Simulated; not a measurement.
# Cu2Sc2O4, r2SCAN: a self-consistent calculation at fixed positions

Program: an electronic-structure code (development build), plane waves with its own PAW datasets. The cell matches entry 4000167 of the Crystallography Open Database, at 0.995 times its volume per atom.

## Input

Lengths are in Å, energies in eV and positions fractional. Keys for the starting density, mixing and convergence are left out.

```yaml
crystal:
  lattice:
    - [3.23623174, 0.0, 0.0]
    - [-1.61811587, 2.80266133, 0.0]
    - [0.0, 0.0, 11.40995775]
  atoms:
    - { symbol: Cu, position: [0.3333, 0.6667, 0.25] }
    - { symbol: Cu, position: [0.6666, 0.3333, 0.75] }
    - { symbol: Sc, position: [0.0, 0.0, 0.0] }
    - { symbol: Sc, position: [0.0, 0.0, 0.5] }
    - { symbol: O, position: [0.3333, 0.6667, 0.08994] }
    - { symbol: O, position: [0.6666, 0.3333, 0.58994] }
    - { symbol: O, position: [0.3333, 0.6667, 0.41006] }
    - { symbol: O, position: [0.6667, 0.3334, 0.91006] }
kpoints:
  mp_grid: { grid: [6, 6, 2], shift: [0.0, 0.0, 0.5] }
magnetization:
  spin_polarized: true
scf:
  occupations: { method: fermi_dirac, width: 0.0211 }
hamiltonian:
  pseudopotentials: { kind: paw }
  xc: r2scan
basis:
  ecutwfc: 500
```

## Result

- Free energy: -19828.3469 eV per cell, -2478.5434 eV per atom (its zero depends on the PAW datasets)
- Energy extrapolated to zero smearing: -19828.3469 eV per cell
- Valence electrons: 84
- k-points at the start of the run: 36
- Spin: collinear, with every site's spin moment under 0.01 μB

Electrons near each atom are the smooth valence density's integral over a sphere (radii in Å: Cu 1.40, Sc 1.40, O 0.95). The spheres may overlap, only waves up to 11 Å⁻¹ are summed, and the values aren't ionic charges.

| Atom | Electrons |
|---|---|
| Cu 1 | 19.03 |
| Cu 2 | 19.03 |
| Sc 3 | 9.86 |
| Sc 4 | 9.86 |
| O 5 | 5.80 |
| O 6 | 5.80 |
| O 7 | 5.80 |
| O 8 | 5.80 |

Long-wave Fourier components of the smooth valence density, as its integral over the cell times exp(-iG·r), in electrons:

| h k l | d, Å | Re | Im |
|---|---|---|---|
| 0 0 2 | 5.705 | -7.27 | 0.00 |
| 0 0 4 | 2.853 | 29.5 | 0.00 |
| 0 1 0 | 2.803 | -11.0 | 0.00 |
| 1 0 0 | 2.803 | -11.0 | -0.01 |
| 1 -1 0 | 2.803 | -11.0 | -0.01 |
| 0 1 1 | 2.722 | 31.9 | 0.00 |
| 0 1 -1 | 2.722 | -31.9 | 0.00 |
| 1 0 1 | 2.722 | -31.9 | -0.01 |
| 1 0 -1 | 2.722 | 31.9 | 0.01 |
| 1 -1 1 | 2.722 | 31.9 | 0.01 |
| 1 -1 -1 | 2.722 | -31.9 | -0.01 |
| 0 1 2 | 2.515 | 20.6 | 0.00 |
| 0 1 -2 | 2.515 | 20.6 | 0.00 |
| 1 0 2 | 2.515 | 20.6 | 0.01 |

This state isn't known to be the ground state.
